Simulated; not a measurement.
# Er2BaNiO5, r2SCAN: a self-consistent calculation at fixed positions

Program: an electronic-structure code (development build), plane waves with its own PAW datasets. The cell is disordered. It was generated, and needn't be a real material.

## Input

Lengths are in Å, energies in eV and positions fractional. Keys for the starting density, mixing and convergence are left out.

```yaml
crystal:
  lattice:
    - [4.772524, 0.204709, -0.734683]
    - [0.784229, 5.070681, 0.72625]
    - [-0.258596, 0.04917, 5.366889]
  atoms:
    - { symbol: Er, position: [0.256763, 0.036742, 0.411056] }
    - { symbol: Er, position: [0.820394, 0.781024, 0.072134] }
    - { symbol: Ba, position: [0.374959, 0.35514, 0.887454] }
    - { symbol: Ni, position: [0.778914, 0.569292, 0.635277] }
    - { symbol: O, position: [0.919123, 0.263613, 0.012786] }
    - { symbol: O, position: [0.334061, 0.672761, 0.197263] }
    - { symbol: O, position: [0.936454, 0.138908, 0.720818] }
    - { symbol: O, position: [0.15149, 0.845315, 0.807671] }
    - { symbol: O, position: [0.842467, 0.377085, 0.351333] }
kpoints:
  mp_grid: { grid: [4, 4, 4], shift: [0.0, 0.0, 0.0] }
magnetization:
  spin_polarized: false
scf:
  occupations: { method: fermi_dirac }
  lower_state_search: standard
hamiltonian:
  pseudopotentials: { kind: paw }
  xc: r2scan
basis:
  ecutwfc: 500
```

## Result

- Free energy: -38842.0251 eV per cell, -4315.7806 eV per atom (its zero depends on the PAW datasets)
- Energy extrapolated to zero smearing: -38841.6422 eV per cell
- Valence electrons: 102
- k-points at the start of the run: 36
- Spin: not polarised

Electrons near each atom are the smooth valence density's integral over a sphere (radii in Å: Er 1.40, Ba 1.40, Ni 1.38, O 0.95). The spheres may overlap, only waves up to 11 Å⁻¹ are summed, and the values aren't ionic charges.

| Atom | Electrons |
|---|---|
| Er 1 | 20.06 |
| Er 2 | 20.06 |
| Ba 3 | 7.56 |
| Ni 4 | 17.63 |
| O 5 | 5.60 |
| O 6 | 5.60 |
| O 7 | 5.54 |
| O 8 | 5.60 |
| O 9 | 5.59 |

Long-wave Fourier components of the smooth valence density, as its integral over the cell times exp(-iG·r), in electrons:

| h k l | d, Å | Re | Im |
|---|---|---|---|
| 0 0 1 | 5.178 | 0.20 | -1.22 |
| 0 1 0 | 5.022 | 2.25 | 11.7 |
| 1 0 0 | 4.637 | 18.3 | 9.73 |
| 0 1 1 | 3.985 | 0.96 | 0.11 |
| 1 0 -1 | 3.929 | 14.4 | 7.94 |
| 1 1 0 | 3.817 | -9.51 | -25.5 |
| 0 1 -1 | 3.317 | -5.24 | 21.1 |
| 1 1 -1 | 3.149 | 1.24 | 25.7 |
| 1 0 1 | 3.118 | -4.88 | 14.7 |
| 1 -1 0 | 3.106 | 14.6 | -25.3 |
| 1 -1 -1 | 3.044 | 5.38 | 17.5 |
| 1 1 1 | 3.001 | 1.61 | 32.3 |
| 0 0 2 | 2.589 | 5.52 | -6.70 |
| 1 0 -2 | 2.519 | -30.1 | 10.0 |

This state isn't known to be the ground state.
